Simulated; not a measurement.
# Au2SrSi2, r2SCAN: a self-consistent calculation at fixed positions

Program: an electronic-structure code (development build), plane waves with its own PAW datasets. The cell is disordered. It was generated, and needn't be a real material.

## Input

Lengths are in Å, energies in eV and positions fractional. Keys for the starting density, mixing and convergence are left out.

```yaml
crystal:
  lattice:
    - [4.621763, 0.374314, -1.072106]
    - [0.340068, 5.188004, -0.009792]
    - [-0.670085, -0.904332, 4.75459]
  atoms:
    - { symbol: Au, position: [0.099569, 0.724358, 0.436227] }
    - { symbol: Au, position: [0.014268, 0.242328, 0.4544] }
    - { symbol: Sr, position: [0.684074, 0.020583, 0.785316] }
    - { symbol: Si, position: [0.435748, 0.369163, 0.216819] }
    - { symbol: Si, position: [0.356904, 0.812637, 0.090135] }
kpoints:
  mp_grid: { grid: [4, 4, 4], shift: [0.0, 0.0, 0.5] }
magnetization:
  spin_polarized: false
scf:
  occupations: { method: fermi_dirac, width: 0.1304 }
  lower_state_search: "off"
hamiltonian:
  pseudopotentials: { kind: paw }
  xc: r2scan
basis:
  ecutwfc: 500
```

## Result

- Free energy: -31160.3202 eV per cell, -6232.0640 eV per atom (its zero depends on the PAW datasets)
- Energy extrapolated to zero smearing: -31160.2571 eV per cell
- Valence electrons: 56
- k-points at the start of the run: 32
- Spin: not polarised

Electrons near each atom are the smooth valence density's integral over a sphere (radii in Å: Au 1.40, Sr 1.40, Si 1.40). The spheres may overlap, only waves up to 11 Å⁻¹ are summed, and the values aren't ionic charges.

| Atom | Electrons |
|---|---|
| Au 1 | 18.00 |
| Au 2 | 17.98 |
| Sr 3 | 8.14 |
| Si 4 | 3.22 |
| Si 5 | 3.19 |

Long-wave Fourier components of the smooth valence density, as the integral over the cell of the density times exp(-iG·r), in electrons:

| h k l | d, Å | Re | Im |
|---|---|---|---|
| 0 1 0 | 5.083 | 4.66 | -0.65 |
| 0 0 1 | 4.490 | -24.6 | -7.07 |
| 1 0 0 | 4.414 | 21.1 | -6.71 |
| 1 0 -1 | 3.902 | -15.6 | 17.1 |
| 0 1 -1 | 3.659 | 1.16 | -5.33 |
| 1 1 0 | 3.469 | 5.09 | 3.92 |
| 1 1 -1 | 3.454 | -1.06 | 6.62 |
| 1 -1 0 | 3.212 | -9.72 | 7.65 |
| 0 1 1 | 3.132 | 4.06 | 7.04 |
| 1 -1 -1 | 2.829 | 8.47 | -2.58 |
| 1 0 1 | 2.710 | -25.8 | -0.14 |
| 0 2 0 | 2.542 | -16.0 | -4.19 |
| 1 -1 1 | 2.439 | 1.38 | -1.83 |
| 0 2 -1 | 2.376 | 17.4 | -5.74 |

This state isn't known to be the ground state.
